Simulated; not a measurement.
# B2Rh3Ce, PBE: a self-consistent calculation at fixed positions

Program: an electronic-structure code (development build), plane waves with its own PAW datasets. The cell is strained, with displaced atoms. It was generated, and needn't be a real material.

## Input

Lengths are in Å, energies in eV and positions fractional. Keys for the starting density, mixing and convergence are left out.

```yaml
crystal:
  lattice:
    - [2.794298, 4.665576, 0.105721]
    - [-2.829164, 4.685705, -0.195723]
    - [0.169114, -0.029152, 3.24422]
  atoms:
    - { symbol: B, position: [0.337829, 0.352733, 0.008641] }
    - { symbol: B, position: [0.705559, 0.661146, 0.03802] }
    - { symbol: Rh, position: [0.502652, 0.518822, 0.425274] }
    - { symbol: Rh, position: [0.47755, 0.017305, 0.495647] }
    - { symbol: Rh, position: [0.968715, 0.538013, 0.532267] }
    - { symbol: Ce, position: [0.076541, 0.978232, 0.979659] }
kpoints:
  mp_grid: { grid: [4, 4, 6], shift: [0.0, 0.5, 0.5] }
magnetization:
  spin_polarized: false
scf:
  occupations: { method: fermi_dirac, width: 0.0253 }
  lower_state_search: "off"
hamiltonian:
  pseudopotentials: { kind: paw }
  xc: pbe
basis:
  ecutwfc: 420
```

## Result

- Free energy: -26099.0633 eV per cell, -4349.8439 eV per atom (its zero depends on the PAW datasets)
- Energy extrapolated to zero smearing: -26099.0581 eV per cell
- Valence electrons: 69
- k-points at the start of the run: 48
- Spin: not polarised

Electrons near each atom are the smooth valence density's integral over a sphere (radii in Å: B 1.15, Rh 1.40, Ce 1.40). The spheres may overlap, only waves up to 11 Å⁻¹ are summed, and the values aren't ionic charges.

| Atom | Electrons |
|---|---|
| B 1 | 2.83 |
| B 2 | 3.15 |
| Rh 3 | 16.64 |
| Rh 4 | 16.51 |
| Rh 5 | 16.63 |
| Ce 6 | 9.46 |

Long-wave Fourier components of the smooth valence density, as its integral over the cell times exp(-iG·r), in electrons:

| h k l | d, Å | Re | Im |
|---|---|---|---|
| 0 1 0 | 4.817 | -8.21 | 4.69 |
| 1 0 0 | 4.792 | -8.86 | -2.47 |
| 1 1 0 | 4.675 | -8.90 | -4.01 |
| 0 0 1 | 3.230 | -24.4 | -2.97 |
| 0 1 -1 | 2.816 | 11.0 | -4.76 |
| 1 -1 0 | 2.800 | -3.43 | -8.40 |
| 1 0 1 | 2.785 | 11.8 | 5.06 |
| 1 2 0 | 2.730 | -4.09 | -0.79 |
| 2 1 0 | 2.716 | -5.22 | -1.87 |
| 1 1 -1 | 2.680 | 13.5 | 5.49 |
| 1 1 1 | 2.635 | 11.9 | -5.24 |
| 1 0 -1 | 2.583 | 10.6 | -8.86 |
| 0 1 1 | 2.567 | 10.0 | 1.09 |
| 0 2 0 | 2.408 | 26.4 | -7.05 |

This state isn't known to be the ground state.
